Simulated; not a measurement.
# CH4, r2SCAN: a self-consistent calculation at fixed positions

Program: an electronic-structure code (development build), plane waves with its own PAW datasets. The system is an isolated atom, molecule or cluster in a periodic box.

## Input

Lengths are in Å, energies in eV and positions fractional. Keys for the starting density, mixing and convergence are left out.

```yaml
crystal:
  lattice:
    - [10.571837, 0.0, 0.0]
    - [0.0, 10.274769, 0.0]
    - [0.0, 0.0, 10.397961]
  atoms:
    - { symbol: C, position: [0.472238822, 0.502333705, 0.482074441], spin: 1.0 }
    - { symbol: H, position: [0.45625236, 0.582067009, 0.421654234], spin: 0.0 }
    - { symbol: H, position: [0.429836261, 0.417932991, 0.445246588], spin: 0.0 }
    - { symbol: H, position: [0.570163739, 0.486120398, 0.497185572], spin: 0.0 }
    - { symbol: H, position: [0.432298418, 0.5235193, 0.578345766], spin: 0.0 }
kpoints:
  mp_grid: { grid: [1, 1, 1], shift: [0.0, 0.0, 0.0] }
magnetization:
  spin_polarized: true
scf:
  occupations: { method: gaussian, width: 0.1438 }
hamiltonian:
  pseudopotentials: { kind: paw }
  xc: r2scan
basis:
  ecutwfc: 500
total_charge: 1
```

## Result

- Free energy: -304.7378 eV per cell, -60.9476 eV per atom (its zero depends on the PAW datasets)
- Energy extrapolated to zero smearing: -304.7378 eV per cell
- Valence electrons: 7
- k-points at the start of the run: 1
- Spin: collinear
- Total spin moment of the cell: about 1.0 μB

Electrons near each atom are the smooth valence density's integral over a sphere (radii in Å: C 1.06, H 0.66). The spheres may overlap, only waves up to 11 Å⁻¹ are summed, and the values aren't ionic charges. The spin moments are the program's own, from other spheres that don't overlap.

| Atom | Electrons | Spin moment, μB |
|---|---|---|
| C 1 | 4.50 | 0.11 |
| H 2 | 0.89 | 0.02 |
| H 3 | 0.91 | -0.01 |
| H 4 | 0.81 | 0.08 |
| H 5 | 0.64 | 0.21 |

Long-wave Fourier components of the smooth valence density, as its integral over the cell times exp(-iG·r), in electrons:

| h k l | d, Å | Re | Im |
|---|---|---|---|
| 1 0 0 | 10.572 | -6.49 | -1.16 |
| 0 0 1 | 10.398 | -6.53 | -0.78 |
| 0 1 0 | 10.275 | -6.53 | 0.08 |
| 1 0 1 | 7.413 | 5.87 | 1.78 |
| 1 0 -1 | 7.413 | 6.26 | 0.33 |
| 1 1 0 | 7.368 | 6.06 | 0.96 |
| 1 -1 0 | 7.368 | 6.05 | 1.14 |
| 0 1 1 | 7.309 | 6.11 | 0.64 |
| 0 1 -1 | 7.309 | 6.09 | -0.73 |
| 1 1 1 | 6.012 | -5.52 | -1.51 |
| 1 1 -1 | 6.012 | -5.82 | -0.28 |
| 1 -1 1 | 6.012 | -5.47 | -1.67 |
| 1 -1 -1 | 6.012 | -5.84 | -0.36 |
| 2 0 0 | 5.286 | 5.14 | 2.01 |

This state isn't known to be the ground state.
